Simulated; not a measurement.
# Cd4Pd4Eu4, PBE: a self-consistent calculation at fixed positions

Program: an electronic-structure code (development build), plane waves with its own PAW datasets. The cell is strained, with displaced atoms. It was generated, and needn't be a real material.

## Input

Lengths are in Å, energies in eV and positions fractional. Keys for the starting density, mixing and convergence are left out.

```yaml
crystal:
  lattice:
    - [7.152652, 0.013048, 0.012175]
    - [0.007693, 4.254808, -0.01423]
    - [0.014098, -0.027945, 8.33172]
  atoms:
    - { symbol: Cd, position: [0.126821, 0.272527, 0.062235] }
    - { symbol: Cd, position: [0.363639, 0.807148, 0.520167] }
    - { symbol: Cd, position: [0.638403, 0.353505, 0.460688] }
    - { symbol: Cd, position: [0.839278, 0.699468, 0.943219] }
    - { symbol: Pd, position: [0.253186, 0.244522, 0.387815] }
    - { symbol: Pd, position: [0.211043, 0.744857, 0.861088] }
    - { symbol: Pd, position: [0.787804, 0.257711, 0.100613] }
    - { symbol: Pd, position: [0.709806, 0.775834, 0.627091] }
    - { symbol: Eu, position: [0.032136, 0.343687, 0.681854] }
    - { symbol: Eu, position: [0.442504, 0.693885, 0.149619] }
    - { symbol: Eu, position: [0.570305, 0.24117, 0.852501] }
    - { symbol: Eu, position: [0.959379, 0.812827, 0.354794] }
kpoints:
  mp_grid: { grid: [3, 4, 2], shift: [0.0, 0.5, 0.0] }
magnetization:
  spin_polarized: false
scf:
  occupations: { method: fermi_dirac }
  lower_state_search: "off"
hamiltonian:
  pseudopotentials: { kind: paw }
  xc: pbe
basis:
  ecutwfc: 420
```

## Result

- Free energy: -95951.5357 eV per cell, -7995.9613 eV per atom (its zero depends on the PAW datasets)
- Energy extrapolated to zero smearing: -95949.8613 eV per cell
- Valence electrons: 220
- k-points at the start of the run: 12
- Spin: not polarised

Electrons near each atom are the smooth valence density's integral over a sphere (radii in Å: Cd 1.40, Pd 1.40, Eu 1.40). The spheres may overlap, only waves up to 11 Å⁻¹ are summed, and the values aren't ionic charges.

| Atom | Electrons |
|---|---|
| Cd 1 | 19.02 |
| Cd 2 | 19.12 |
| Cd 3 | 19.06 |
| Cd 4 | 19.20 |
| Pd 5 | 17.55 |
| Pd 6 | 17.38 |
| Pd 7 | 17.65 |
| Pd 8 | 17.58 |
| Eu 9 | 14.89 |
| Eu 10 | 14.81 |
| Eu 11 | 14.93 |
| Eu 12 | 14.81 |

Long-wave Fourier components of the smooth valence density, as its integral over the cell times exp(-iG·r), in electrons:

| h k l | d, Å | Re | Im |
|---|---|---|---|
| 0 0 1 | 8.332 | 0.48 | 3.04 |
| 1 0 0 | 7.153 | 3.80 | 3.99 |
| 1 0 1 | 5.436 | 12.9 | 6.25 |
| 1 0 -1 | 5.418 | 30.4 | 5.78 |
| 0 1 0 | 4.255 | -15.5 | 1.81 |
| 0 0 2 | 4.166 | 38.7 | 5.78 |
| 0 1 -1 | 3.800 | 10.0 | -4.93 |
| 0 1 1 | 3.779 | -25.3 | -9.31 |
| 1 1 0 | 3.663 | -0.36 | -14.2 |
| 1 -1 0 | 3.651 | -2.10 | -1.99 |
| 1 0 2 | 3.605 | 5.90 | 6.80 |
| 1 0 -2 | 3.594 | -21.9 | 4.01 |
| 2 0 0 | 3.576 | -24.5 | -7.67 |
| 1 1 -1 | 3.358 | 6.04 | 17.6 |

This state isn't known to be the ground state.
